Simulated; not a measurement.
# Fe2In3S8, PBE: a self-consistent calculation at fixed positions

Program: an electronic-structure code (development build), plane waves with its own PAW datasets. The cell is a crystal's, with a point defect. It was generated, and needn't be a real material.

## Input

Lengths are in Å, energies in eV and positions fractional. Keys for the starting density, mixing and convergence are left out.

```yaml
crystal:
  lattice:
    - [0.108059, 5.174779, 5.346929]
    - [5.233431, 0.140422, 5.314566]
    - [5.308304, 5.217289, 0.065549]
  atoms:
    - { symbol: Fe, position: [0.998713, 0.982747, 0.009623] }
    - { symbol: Fe, position: [0.23525, 0.256459, 0.261836] }
    - { symbol: In, position: [0.63531, 0.612754, 0.63575] }
    - { symbol: In, position: [0.110572, 0.64503, 0.610704] }
    - { symbol: In, position: [0.631212, 0.134751, 0.625153] }
    - { symbol: S, position: [0.399013, 0.382112, 0.391273] }
    - { symbol: S, position: [0.413632, 0.857221, 0.854156] }
    - { symbol: S, position: [0.356439, 0.385916, 0.882317] }
    - { symbol: S, position: [0.84803, 0.407545, 0.873537] }
    - { symbol: S, position: [0.859441, 0.359045, 0.395501] }
    - { symbol: S, position: [0.843302, 0.897065, 0.852948] }
    - { symbol: S, position: [0.385079, 0.837638, 0.398727] }
    - { symbol: S, position: [0.871188, 0.864755, 0.404241] }
kpoints:
  mp_grid: { grid: [3, 3, 3], shift: [0.5, 0.0, 0.0] }
magnetization:
  spin_polarized: false
scf:
  occupations: { method: fermi_dirac }
  lower_state_search: "off"
hamiltonian:
  pseudopotentials: { kind: paw }
  xc: pbe
basis:
  ecutwfc: 420
```

## Result

- Free energy: -32968.9227 eV per cell, -2536.0710 eV per atom (its zero depends on the PAW datasets)
- Energy extrapolated to zero smearing: -32968.6454 eV per cell
- Valence electrons: 119
- k-points at the start of the run: 14
- Spin: not polarised

Electrons near each atom are the smooth valence density's integral over a sphere (radii in Å: Fe 1.40, In 1.40, S 1.32). The spheres may overlap, only waves up to 11 Å⁻¹ are summed, and the values aren't ionic charges.

| Atom | Electrons |
|---|---|
| Fe 1 | 15.18 |
| Fe 2 | 15.37 |
| In 3 | 11.71 |
| In 4 | 11.68 |
| In 5 | 11.84 |
| S 6 | 5.28 |
| S 7 | 5.25 |
| S 8 | 5.33 |
| S 9 | 5.29 |
| S 10 | 5.35 |
| S 11 | 5.38 |
| S 12 | 5.25 |
| S 13 | 5.51 |

Long-wave Fourier components of the smooth valence density, as its integral over the cell times exp(-iG·r), in electrons:

| h k l | d, Å | Re | Im |
|---|---|---|---|
| 1 1 1 | 6.140 | 4.51 | 5.06 |
| 0 0 1 | 6.039 | -12.7 | 10.6 |
| 1 0 0 | 5.971 | 6.65 | -2.12 |
| 0 1 0 | 5.920 | 4.24 | -3.65 |
| 1 1 0 | 5.297 | 2.38 | 11.3 |
| 0 1 1 | 5.214 | -1.43 | -8.08 |
| 1 0 1 | 5.123 | -4.94 | -11.7 |
| 1 2 1 | 3.727 | 16.5 | 3.41 |
| 1 1 2 | 3.720 | 34.1 | 1.35 |
| 2 1 1 | 3.717 | 17.0 | 1.21 |
| 1 0 -1 | 3.705 | 33.9 | 2.72 |
| 0 1 -1 | 3.649 | 33.2 | 1.03 |
| 1 -1 0 | 3.591 | 16.5 | -0.64 |
| 2 2 1 | 3.212 | 27.6 | -28.3 |

This state isn't known to be the ground state.
